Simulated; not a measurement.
# BiGeHf2S2, PBE: a self-consistent calculation at fixed positions

Program: an electronic-structure code (development build), plane waves with its own PAW datasets. The cell is a crystal's, with a point defect. It was generated, and needn't be a real material.

## Input

Lengths are in Å, energies in eV and positions fractional. Keys for the starting density, mixing and convergence are left out.

```yaml
crystal:
  lattice:
    - [3.749365, -0.037516, -0.058056]
    - [-0.037516, 3.930367, -0.022254]
    - [-0.127691, -0.048946, 8.112088]
  atoms:
    - { symbol: Bi, position: [0.999239, 0.004903, 0.978894] }
    - { symbol: Ge, position: [0.465685, 0.46835, 0.974523] }
    - { symbol: Hf, position: [0.082683, 0.469696, 0.299409] }
    - { symbol: Hf, position: [0.483423, 0.968092, 0.726108] }
    - { symbol: S, position: [0.981568, 0.485934, 0.625856] }
    - { symbol: S, position: [0.509785, 0.053078, 0.386646] }
kpoints:
  mp_grid: { grid: [5, 5, 3], shift: [0.5, 0.5, 0.5] }
magnetization:
  spin_polarized: false
scf:
  occupations: { method: fermi_dirac }
  lower_state_search: "off"
hamiltonian:
  pseudopotentials: { kind: paw }
  xc: pbe
basis:
  ecutwfc: 420
```

## Result

- Free energy: -49941.1118 eV per cell, -8323.5186 eV per atom (its zero depends on the PAW datasets)
- Energy extrapolated to zero smearing: -49941.0795 eV per cell
- Valence electrons: 93
- k-points at the start of the run: 38
- Spin: not polarised

Electrons near each atom are the smooth valence density's integral over a sphere (radii in Å: Bi 1.40, Ge 1.40, Hf 1.40, S 1.32). The spheres may overlap, only waves up to 11 Å⁻¹ are summed, and the values aren't ionic charges.

| Atom | Electrons |
|---|---|
| Bi 1 | 13.26 |
| Ge 2 | 13.29 |
| Hf 3 | 23.83 |
| Hf 4 | 23.98 |
| S 5 | 5.37 |
| S 6 | 5.45 |

Long-wave Fourier components of the smooth valence density, as its integral over the cell times exp(-iG·r), in electrons:

| h k l | d, Å | Re | Im |
|---|---|---|---|
| 0 0 1 | 8.109 | 7.56 | 5.10 |
| 0 0 2 | 4.054 | -14.9 | 12.0 |
| 0 1 0 | 3.930 | -0.99 | -3.87 |
| 1 0 0 | 3.747 | -3.52 | -13.5 |
| 0 1 -1 | 3.553 | 9.30 | -32.3 |
| 0 1 1 | 3.519 | -5.56 | 30.7 |
| 1 0 -1 | 3.443 | 3.63 | 30.7 |
| 1 0 1 | 3.362 | -9.86 | -29.2 |
| 0 1 -2 | 2.839 | -7.66 | 7.91 |
| 0 1 2 | 2.805 | 0.46 | -13.3 |
| 1 0 -2 | 2.796 | -2.86 | -1.06 |
| 1 -1 0 | 2.739 | -16.5 | 11.9 |
| 1 0 2 | 2.710 | 6.93 | 13.9 |
| 0 0 3 | 2.703 | 36.8 | 1.64 |

This state isn't known to be the ground state.
